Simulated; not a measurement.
# O2LiCrB, a composed functional: a self-consistent calculation at fixed positions

Program: an electronic-structure code (development build), plane waves with its own PAW datasets. The cell is a crystal's, with a point defect. It was generated, and needn't be a real material.

## Input

Lengths are in Å, energies in eV and positions fractional. Keys for the starting density, mixing and convergence are left out.

```yaml
crystal:
  lattice:
    - [3.081461, 0.037258, -0.040997]
    - [-1.508464, 2.76936, 0.055876]
    - [-0.089492, -1.790919, 4.884099]
  atoms:
    - { symbol: O, position: [0.276663, 0.483971, 0.714075] }
    - { symbol: O, position: [0.751841, 0.493692, 0.237475] }
    - { symbol: Li, position: [0.013041, 0.998085, 0.008657] }
    - { symbol: Cr, position: [0.493115, 0.956213, 0.49631], spin: 3.0 }
    - { symbol: B, position: [0.330525, 0.722395, 0.082259] }
kpoints:
  mp_grid: { grid: [4, 4, 2], shift: [0, 0, 0] }
magnetization:
  spin_polarized: true
scf:
  occupations: { method: fermi_dirac }
hamiltonian:
  pseudopotentials: { kind: paw }
  xc:
    exchange: pbe
    correlation: pbe
    exx: { coeff: 0.12, omega: 0.143 }
basis:
  ecutwfc: 420
```

## Result

The hybrid ran on the mesh above. Its free energy and density were then corrected to a 7×7×4 mesh, by adding the change that a PBE run showed between the two meshes.

- Free energy: -4866.7877 eV per cell, -973.3575 eV per atom (its zero depends on the PAW datasets)
- Valence electrons: 32
- k-points at the start of the run: 20
- Spin: collinear
- Total spin moment of the cell: about 4.0 μB

Electrons near each atom are the smooth valence density's integral over a sphere (radii in Å: O 0.95, Li 1.40, Cr 1.40, B 1.15). The spheres may overlap, only waves up to 11 Å⁻¹ are summed, and the values aren't ionic charges. The spin moments are the program's own, from other spheres that don't overlap.

| Atom | Electrons | Spin moment, μB |
|---|---|---|
| O 1 | 5.68 | 0.04 |
| O 2 | 5.65 | -0.04 |
| Li 3 | 4.15 | 0.03 |
| Cr 4 | 13.69 | 2.88 |
| B 5 | 2.90 | 0.10 |

Long-wave Fourier components of the smooth valence density, as its integral over the cell times exp(-iG·r), in electrons:

| h k l | d, Å | Re | Im |
|---|---|---|---|
| 0 0 1 | 4.905 | -8.30 | -1.64 |
| 0 1 -1 | 2.725 | -7.17 | -1.17 |
| 1 0 0 | 2.673 | -8.16 | -1.45 |
| 1 -1 0 | 2.643 | -6.70 | 2.33 |
| 0 1 0 | 2.630 | 1.92 | 2.87 |
| 1 0 -1 | 2.564 | 2.65 | 0.98 |
| 1 -1 1 | 2.479 | 1.76 | -1.05 |
| 0 0 2 | 2.453 | 2.95 | -2.88 |
| 1 -1 -1 | 2.199 | 14.4 | -4.03 |
| 0 1 -2 | 2.193 | 14.7 | 0.50 |
| 1 0 1 | 2.177 | 14.9 | 0.46 |
| 0 1 1 | 2.051 | -4.17 | -1.62 |
| 1 0 -2 | 2.010 | -3.72 | -0.79 |
| 1 -1 2 | 1.942 | -4.67 | 1.28 |

This state isn't known to be the ground state.
